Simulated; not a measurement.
# O8W2Co2, PBE +U: a self-consistent calculation at fixed positions

Program: an electronic-structure code (development build), plane waves with its own PAW datasets. The cell is strained, with displaced atoms. It was generated, and needn't be a real material.

## Input

Lengths are in Å, energies in eV and positions fractional. Keys for the starting density, mixing and convergence are left out.

```yaml
crystal:
  lattice:
    - [4.676139, 0.057272, 0.031282]
    - [0.069751, 5.718713, 0.035829]
    - [0.033169, 0.031194, 4.875417]
  atoms:
    - { symbol: O, position: [0.259541, 0.361698, 0.389065] }
    - { symbol: O, position: [0.719191, 0.373112, 0.093178] }
    - { symbol: O, position: [0.74072, 0.627279, 0.606467] }
    - { symbol: O, position: [0.252637, 0.62378, 0.8919] }
    - { symbol: W, position: [0.975175, 0.179656, 0.2639] }
    - { symbol: W, position: [0.988128, 0.834448, 0.731544] }
    - { symbol: O, position: [0.217266, 0.113527, 0.926085] }
    - { symbol: O, position: [0.780036, 0.102005, 0.57015] }
    - { symbol: O, position: [0.757972, 0.885631, 0.062029] }
    - { symbol: O, position: [0.218569, 0.900245, 0.421413] }
    - { symbol: Co, position: [0.486624, 0.672632, 0.245541] }
    - { symbol: Co, position: [0.489915, 0.33357, 0.735524] }
kpoints:
  mp_grid: { grid: [4, 3, 4], shift: [0.5, 0.0, 0.5] }
magnetization:
  spin_polarized: true
scf:
  occupations: { method: fermi_dirac }
hamiltonian:
  pseudopotentials: { kind: paw }
  xc: pbe
  hubbard:
    projectors: all-electron-ortho-atomic
    sites: [{ species: Co, l: d, u_eff: 6.18 }]
basis:
  ecutwfc: 420
```

## Result

- Free energy: -35558.4314 eV per cell, -2963.2026 eV per atom (its zero depends on the PAW datasets)
- Energy extrapolated to zero smearing: -35558.4314 eV per cell
- Valence electrons: 110
- k-points at the start of the run: 24
- Spin: collinear
- Total spin moment of the cell: about 0.0 μB

Electrons near each atom are the smooth valence density's integral over a sphere (radii in Å: O 0.95, W 1.40, Co 1.39). The spheres may overlap, only waves up to 11 Å⁻¹ are summed, and the values aren't ionic charges. The spin moments are the program's own, from other spheres that don't overlap.

| Atom | Electrons | Spin moment, μB |
|---|---|---|
| O 1 | 5.78 | 0.00 |
| O 2 | 5.78 | 0.01 |
| O 3 | 5.79 | 0.00 |
| O 4 | 5.75 | -0.01 |
| W 5 | 13.60 | 0.01 |
| W 6 | 13.58 | -0.01 |
| O 7 | 5.74 | 0.02 |
| O 8 | 5.95 | 0.01 |
| O 9 | 5.76 | -0.01 |
| O 10 | 5.84 | -0.01 |
| Co 11 | 16.47 | -2.56 |
| Co 12 | 16.49 | 2.58 |

Long-wave Fourier components of the smooth valence density, as its integral over the cell times exp(-iG·r), in electrons:

| h k l | d, Å | Re | Im |
|---|---|---|---|
| 0 1 0 | 5.717 | -2.28 | -0.51 |
| 0 0 1 | 4.875 | -2.37 | 0.34 |
| 1 0 0 | 4.675 | -7.29 | 0.09 |
| 0 1 1 | 3.732 | 3.73 | 1.17 |
| 0 1 -1 | 3.687 | -6.12 | 1.45 |
| 1 1 0 | 3.663 | 24.3 | 1.37 |
| 1 -1 0 | 3.577 | 24.4 | 2.05 |
| 1 0 1 | 3.397 | -2.06 | 0.93 |
| 1 0 -1 | 3.352 | -1.40 | -0.74 |
| 1 1 1 | 2.954 | -33.2 | -3.18 |
| 1 1 -1 | 2.903 | 30.9 | 0.76 |
| 1 -1 1 | 2.887 | 30.0 | 5.15 |
| 1 -1 -1 | 2.880 | -33.1 | -2.13 |
| 0 2 0 | 2.858 | -17.6 | 1.06 |

This state isn't known to be the ground state.
